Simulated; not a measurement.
# Ag3Tb3Ge3, PBE: a self-consistent calculation at fixed positions

Program: an electronic-structure code (development build), plane waves with its own PAW datasets. The cell is disordered. It was generated, and needn't be a real material.

## Input

Lengths are in Å, energies in eV and positions fractional. Keys for the starting density, mixing and convergence are left out.

```yaml
crystal:
  lattice:
    - [5.251508, 0.056619, 0.585024]
    - [-0.361153, 5.331724, -0.06722]
    - [0.34158, 0.804105, 6.497824]
  atoms:
    - { symbol: Ag, position: [0.707365, 0.998636, 0.597416] }
    - { symbol: Tb, position: [0.601014, 0.459108, 0.334687] }
    - { symbol: Tb, position: [0.991686, 0.758399, 0.8987] }
    - { symbol: Tb, position: [0.115404, 0.777518, 0.352902] }
    - { symbol: Ge, position: [0.945175, 0.382962, 0.656652] }
    - { symbol: Ge, position: [0.267692, 0.115116, 0.604294] }
    - { symbol: Ge, position: [0.565037, 0.392379, 0.890858] }
    - { symbol: Ag, position: [0.145497, 0.290761, 0.148075] }
    - { symbol: Ag, position: [0.596951, 0.010083, 0.130207] }
kpoints:
  mp_grid: { grid: [4, 4, 3], shift: [0.5, 0.5, 0.0] }
magnetization:
  spin_polarized: false
scf:
  occupations: { method: fermi_dirac }
  lower_state_search: "off"
hamiltonian:
  pseudopotentials: { kind: paw }
  xc: pbe
basis:
  ecutwfc: 420
```

## Result

- Free energy: -65471.4608 eV per cell, -7274.6068 eV per atom (its zero depends on the PAW datasets)
- Energy extrapolated to zero smearing: -65470.3243 eV per cell
- Valence electrons: 156
- k-points at the start of the run: 24
- Spin: not polarised

Electrons near each atom are the smooth valence density's integral over a sphere (radii in Å: Ag 1.40, Tb 1.40, Ge 1.40). The spheres may overlap, only waves up to 11 Å⁻¹ are summed, and the values aren't ionic charges.

| Atom | Electrons |
|---|---|
| Ag 1 | 18.30 |
| Tb 2 | 17.09 |
| Tb 3 | 17.08 |
| Tb 4 | 17.15 |
| Ge 5 | 13.41 |
| Ge 6 | 13.31 |
| Ge 7 | 13.09 |
| Ag 8 | 18.22 |
| Ag 9 | 18.25 |

Long-wave Fourier components of the smooth valence density, as its integral over the cell times exp(-iG·r), in electrons:

| h k l | d, Å | Re | Im |
|---|---|---|---|
| 0 0 1 | 6.424 | -4.45 | -7.90 |
| 0 1 0 | 5.298 | 7.58 | -13.4 |
| 1 0 0 | 5.199 | 6.00 | 8.79 |
| 1 0 1 | 4.426 | -13.6 | 10.2 |
| 0 1 1 | 4.346 | -4.88 | 3.82 |
| 0 1 -1 | 3.870 | -9.35 | -3.56 |
| 1 -1 0 | 3.862 | -3.19 | -17.2 |
| 1 0 -1 | 3.742 | 9.08 | -11.0 |
| 1 1 0 | 3.576 | -8.18 | 19.6 |
| 1 1 1 | 3.424 | -8.10 | 7.60 |
| 1 -1 1 | 3.371 | 9.57 | -2.77 |
| 1 -1 -1 | 3.252 | 0.84 | 1.65 |
| 0 0 2 | 3.212 | -5.19 | -13.3 |
| 1 0 2 | 2.968 | -2.89 | 3.77 |

This state isn't known to be the ground state.
